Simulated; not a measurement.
# Tl3AsSe3, PBE: a self-consistent calculation at fixed positions

Program: an electronic-structure code (development build), plane waves with its own PAW datasets. The cell is a known structure type with other elements put in, at an estimated volume. It was generated, and needn't be a real material.

## Input

Lengths are in Å, energies in eV and positions fractional. Keys for the starting density, mixing and convergence are left out.

```yaml
crystal:
  lattice:
    - [6.126477, 0.0, 0.0]
    - [-1.675318, 5.89296, 0.0]
    - [-1.675318, -2.217983, 5.459631]
  atoms:
    - { symbol: Tl, position: [0.9957, 0.9957, 0.6088] }
    - { symbol: Tl, position: [0.6088, 0.9957, 0.9957] }
    - { symbol: Tl, position: [0.9957, 0.6088, 0.9957] }
    - { symbol: As, position: [0.4458, 0.4458, 0.4458] }
    - { symbol: Se, position: [0.431, 0.431, 0.067] }
    - { symbol: Se, position: [0.067, 0.431, 0.431] }
    - { symbol: Se, position: [0.431, 0.067, 0.431] }
kpoints:
  mp_grid: { grid: [4, 4, 4], shift: [0.5, 0.5, 0.5] }
magnetization:
  spin_polarized: false
scf:
  occupations: { method: gaussian, width: 0.0912 }
  lower_state_search: "off"
hamiltonian:
  pseudopotentials: { kind: paw }
  xc: pbe
basis:
  ecutwfc: 420
```

## Result

- Free energy: -55597.5313 eV per cell, -7942.5045 eV per atom (its zero depends on the PAW datasets)
- Energy extrapolated to zero smearing: -55597.5313 eV per cell
- Valence electrons: 102
- k-points at the start of the run: 10
- Spin: not polarised

Electrons near each atom are the smooth valence density's integral over a sphere (radii in Å: Tl 1.40, As 1.40, Se 1.40). The spheres may overlap, only waves up to 11 Å⁻¹ are summed, and the values aren't ionic charges.

| Atom | Electrons |
|---|---|
| Tl 1 | 11.18 |
| Tl 2 | 11.18 |
| Tl 3 | 11.18 |
| As 4 | 14.36 |
| Se 5 | 15.08 |
| Se 6 | 15.08 |
| Se 7 | 15.08 |

Long-wave Fourier components of the smooth valence density, as its integral over the cell times exp(-iG·r), in electrons:

| h k l | d, Å | Re | Im |
|---|---|---|---|
| 0 0 1 | 5.460 | -12.2 | -14.7 |
| 0 1 0 | 5.460 | -12.2 | -14.7 |
| 1 0 0 | 5.460 | -12.2 | -14.7 |
| 0 1 -1 | 4.889 | 3.16 | 0.00 |
| 1 0 -1 | 4.889 | 3.16 | 0.00 |
| 1 -1 0 | 4.889 | 3.16 | 0.00 |
| 1 -1 1 | 3.642 | -3.77 | 2.92 |
| 1 -1 -1 | 3.642 | -3.77 | -2.92 |
| 1 1 -1 | 3.642 | -3.77 | 2.92 |
| 0 1 1 | 3.291 | -11.9 | 24.7 |
| 1 0 1 | 3.291 | -11.9 | 24.7 |
| 1 1 0 | 3.291 | -11.9 | 24.7 |
| 0 2 -1 | 2.921 | -16.2 | 1.90 |
| 0 1 -2 | 2.921 | -16.2 | -1.90 |

This state isn't known to be the ground state.
